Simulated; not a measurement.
# IF6, PBE: a self-consistent calculation at fixed positions

Program: an electronic-structure code (development build), plane waves with its own PAW datasets. The system is an isolated atom, molecule or cluster in a periodic box.

## Input

Lengths are in Å, energies in eV and positions fractional. Keys for the starting density, mixing and convergence are left out.

```yaml
crystal:
  lattice:
    - [13.071779, 0.0, 0.0]
    - [0.0, 13.210069, 0.0]
    - [0.0, 0.0, 12.243562]
  atoms:
    - { symbol: I, position: [0.500010305, 0.494741804, 0.504570748], spin: 0.1429 }
    - { symbol: F, position: [0.451091688, 0.340052809, 0.591617234], spin: 0.1429 }
    - { symbol: F, position: [0.582936358, 0.396229843, 0.357832501], spin: 0.1429 }
    - { symbol: F, position: [0.565094297, 0.659947191, 0.409293302], spin: 0.1429 }
    - { symbol: F, position: [0.418825718, 0.600594667, 0.642167499], spin: 0.1429 }
    - { symbol: F, position: [0.341192736, 0.504764634, 0.389962718], spin: 0.1429 }
    - { symbol: F, position: [0.658807264, 0.48716642, 0.610471965], spin: 0.1429 }
kpoints:
  mp_grid: { grid: [1, 1, 1], shift: [0.0, 0.0, 0.0] }
magnetization:
  spin_polarized: true
scf:
  occupations: { method: fermi_dirac }
hamiltonian:
  pseudopotentials: { kind: paw }
  xc: pbe
basis:
  ecutwfc: 420
```

## Result

- Free energy: -12348.4750 eV per cell, -1764.0679 eV per atom (its zero depends on the PAW datasets)
- Energy extrapolated to zero smearing: -12348.3206 eV per cell
- Valence electrons: 59
- k-points at the start of the run: 1
- Spin: collinear
- Total spin moment of the cell: about 0.8 μB

Electrons near each atom are the smooth valence density's integral over a sphere (radii in Å: I 1.40, F 0.96). The spheres may overlap, only waves up to 11 Å⁻¹ are summed, and the values aren't ionic charges. The spin moments are the program's own, from other spheres that don't overlap.

| Atom | Electrons | Spin moment, μB |
|---|---|---|
| I 1 | 14.22 | -0.02 |
| F 2 | 6.43 | -0.05 |
| F 3 | 6.41 | 0.18 |
| F 4 | 6.37 | 0.42 |
| F 5 | 6.42 | 0.03 |
| F 6 | 6.40 | 0.23 |
| F 7 | 6.41 | 0.04 |

Long-wave Fourier components of the smooth valence density, as its integral over the cell times exp(-iG·r), in electrons:

| h k l | d, Å | Re | Im |
|---|---|---|---|
| 0 1 0 | 13.210 | -48.4 | -1.00 |
| 1 0 0 | 13.072 | -48.6 | 0.73 |
| 0 0 1 | 12.244 | -46.9 | 0.52 |
| 1 1 0 | 9.292 | 39.8 | 0.64 |
| 1 -1 0 | 9.292 | 38.5 | -1.34 |
| 0 1 1 | 8.980 | 39.1 | 0.30 |
| 0 1 -1 | 8.980 | 38.4 | 1.37 |
| 1 0 1 | 8.936 | 39.7 | -1.24 |
| 1 0 -1 | 8.936 | 38.6 | 0.06 |
| 1 1 1 | 7.402 | -30.4 | 0.44 |
| 1 1 -1 | 7.402 | -32.7 | -1.56 |
| 1 -1 1 | 7.402 | -29.9 | 1.33 |
| 1 -1 -1 | 7.402 | -34.5 | 0.92 |
| 0 2 0 | 6.605 | 25.6 | 1.71 |

This state isn't known to be the ground state.
